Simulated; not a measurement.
# Ga6ReK2, a composed functional: a self-consistent calculation at fixed positions

Program: an electronic-structure code (development build), plane waves with its own PAW datasets. The cell is a known structure type with other elements put in, then strained and with its atoms displaced. It was generated, and needn't be a real material.

## Input

Lengths are in Å, energies in eV and positions fractional. Keys for the starting density, mixing and convergence are left out.

```yaml
crystal:
  lattice:
    - [3.155843, 5.618593, -0.117366]
    - [-3.222626, 5.65715, -0.033405]
    - [-0.065852, -0.068273, 4.890069]
  atoms:
    - { symbol: Ga, position: [0.167519, 0.680993, 0.773018] }
    - { symbol: Ga, position: [0.161353, 0.160555, 0.765021] }
    - { symbol: Ga, position: [0.678523, 0.160582, 0.770435] }
    - { symbol: Ga, position: [0.831453, 0.32341, 0.226922] }
    - { symbol: Ga, position: [0.326234, 0.840137, 0.228051] }
    - { symbol: Ga, position: [0.84168, 0.83679, 0.230981] }
    - { symbol: Re, position: [0.000778, 0.001513, 0.000675] }
    - { symbol: K, position: [0.336568, 0.330226, 0.299294] }
    - { symbol: K, position: [0.671184, 0.664746, 0.693676] }
kpoints:
  mp_grid: { grid: [3, 3, 4], shift: [0.5, 0.5, 0.5] }
magnetization:
  spin_polarized: false
scf:
  occupations: { method: fermi_dirac }
  lower_state_search: "off"
hamiltonian:
  pseudopotentials: { kind: paw }
  xc: { exchange: { rpbe: 0.36, b88: 0.64 }, correlation: pbe }
basis:
  ecutwfc: 420
```

## Result

- Free energy: -36718.6276 eV per cell, -4079.8475 eV per atom (its zero depends on the PAW datasets)
- Energy extrapolated to zero smearing: -36718.5437 eV per cell
- Valence electrons: 111
- k-points at the start of the run: 18
- Spin: not polarised

Electrons near each atom are the smooth valence density's integral over a sphere (radii in Å: Ga 1.40, Re 1.40, K 1.40). The spheres may overlap, only waves up to 11 Å⁻¹ are summed, and the values aren't ionic charges.

| Atom | Electrons |
|---|---|
| Ga 1 | 12.46 |
| Ga 2 | 12.36 |
| Ga 3 | 12.58 |
| Ga 4 | 12.46 |
| Ga 5 | 12.56 |
| Ga 6 | 12.35 |
| Re 7 | 15.45 |
| K 8 | 8.06 |
| K 9 | 8.05 |

Long-wave Fourier components of the smooth valence density, as its integral over the cell times exp(-iG·r), in electrons:

| h k l | d, Å | Re | Im |
|---|---|---|---|
| 1 1 0 | 5.636 | 20.2 | -0.45 |
| 0 1 0 | 5.580 | 19.7 | -0.03 |
| 1 0 0 | 5.520 | 18.6 | 0.19 |
| 0 0 1 | 4.887 | 15.8 | -0.11 |
| 1 1 -1 | 3.744 | 20.2 | -0.21 |
| 1 0 -1 | 3.728 | 6.95 | -0.58 |
| 0 1 1 | 3.695 | 19.7 | 0.25 |
| 0 1 -1 | 3.659 | 7.18 | -0.19 |
| 1 1 1 | 3.643 | 8.42 | 0.51 |
| 1 0 1 | 3.594 | 19.9 | 0.24 |
| 1 2 0 | 3.255 | 1.45 | -0.19 |
| 2 1 0 | 3.220 | 1.17 | 0.14 |
| 1 -1 0 | 3.188 | 1.14 | -0.81 |
| 2 2 0 | 2.818 | -21.8 | 0.29 |

This state isn't known to be the ground state.
